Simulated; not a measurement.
# La4Bi4, PBE: a self-consistent calculation at fixed positions

Program: an electronic-structure code (development build), plane waves with its own PAW datasets. The cell is strained, with displaced atoms. It was generated, and needn't be a real material.

## Input

Lengths are in Å, energies in eV and positions fractional. Keys for the starting density, mixing and convergence are left out.

```yaml
crystal:
  lattice:
    - [-3.280043, -0.006499, 3.293969]
    - [3.258385, -6.582673, 3.285308]
    - [3.250801, 6.562093, 3.251731]
  atoms:
    - { symbol: La, position: [0.954871, 0.989135, 0.028078] }
    - { symbol: La, position: [0.059348, 0.505028, 0.515871] }
    - { symbol: La, position: [0.5, 0.993931, 0.509331] }
    - { symbol: La, position: [0.545211, 0.489954, 0.016628] }
    - { symbol: Bi, position: [0.938247, 0.228852, 0.755073] }
    - { symbol: Bi, position: [0.939905, 0.780395, 0.241867] }
    - { symbol: Bi, position: [0.509709, 0.265297, 0.279721] }
    - { symbol: Bi, position: [0.438717, 0.735898, 0.762006] }
kpoints:
  mp_grid: { grid: [4, 3, 3], shift: [0.0, 0.0, 0.5] }
magnetization:
  spin_polarized: false
scf:
  occupations: { method: fermi_dirac }
  lower_state_search: "off"
hamiltonian:
  pseudopotentials: { kind: paw }
  xc: pbe
basis:
  ecutwfc: 420
```

## Result

- Free energy: -74592.8988 eV per cell, -9324.1123 eV per atom (its zero depends on the PAW datasets)
- Energy extrapolated to zero smearing: -74592.8877 eV per cell
- Valence electrons: 104
- k-points at the start of the run: 19
- Spin: not polarised

Electrons near each atom are the smooth valence density's integral over a sphere (radii in Å: La 1.40, Bi 1.40). The spheres may overlap, only waves up to 11 Å⁻¹ are summed, and the values aren't ionic charges.

| Atom | Electrons |
|---|---|
| La 1 | 8.27 |
| La 2 | 8.25 |
| La 3 | 8.22 |
| La 4 | 8.22 |
| Bi 5 | 13.07 |
| Bi 6 | 13.18 |
| Bi 7 | 13.09 |
| Bi 8 | 13.10 |

Long-wave Fourier components of the smooth valence density, as its integral over the cell times exp(-iG·r), in electrons:

| h k l | d, Å | Re | Im |
|---|---|---|---|
| 0 1 0 | 7.567 | 1.86 | 0.54 |
| 0 0 1 | 7.535 | -0.49 | -0.88 |
| 0 1 -1 | 6.572 | 0.24 | 4.71 |
| 1 0 0 | 4.649 | -1.26 | 6.29 |
| 0 1 1 | 4.612 | 0.20 | 1.35 |
| 1 1 0 | 3.970 | 9.47 | 5.07 |
| 0 2 -1 | 3.965 | -10.4 | 2.35 |
| 1 0 1 | 3.960 | 7.40 | 5.65 |
| 1 0 -1 | 3.953 | -2.69 | 4.97 |
| 1 -1 0 | 3.952 | 0.18 | 2.29 |
| 0 1 -2 | 3.951 | -5.64 | 0.90 |
| 1 1 -1 | 3.800 | -15.4 | -11.0 |
| 1 -1 1 | 3.790 | -16.1 | -13.8 |
| 0 2 0 | 3.783 | -16.1 | 2.78 |

This state isn't known to be the ground state.
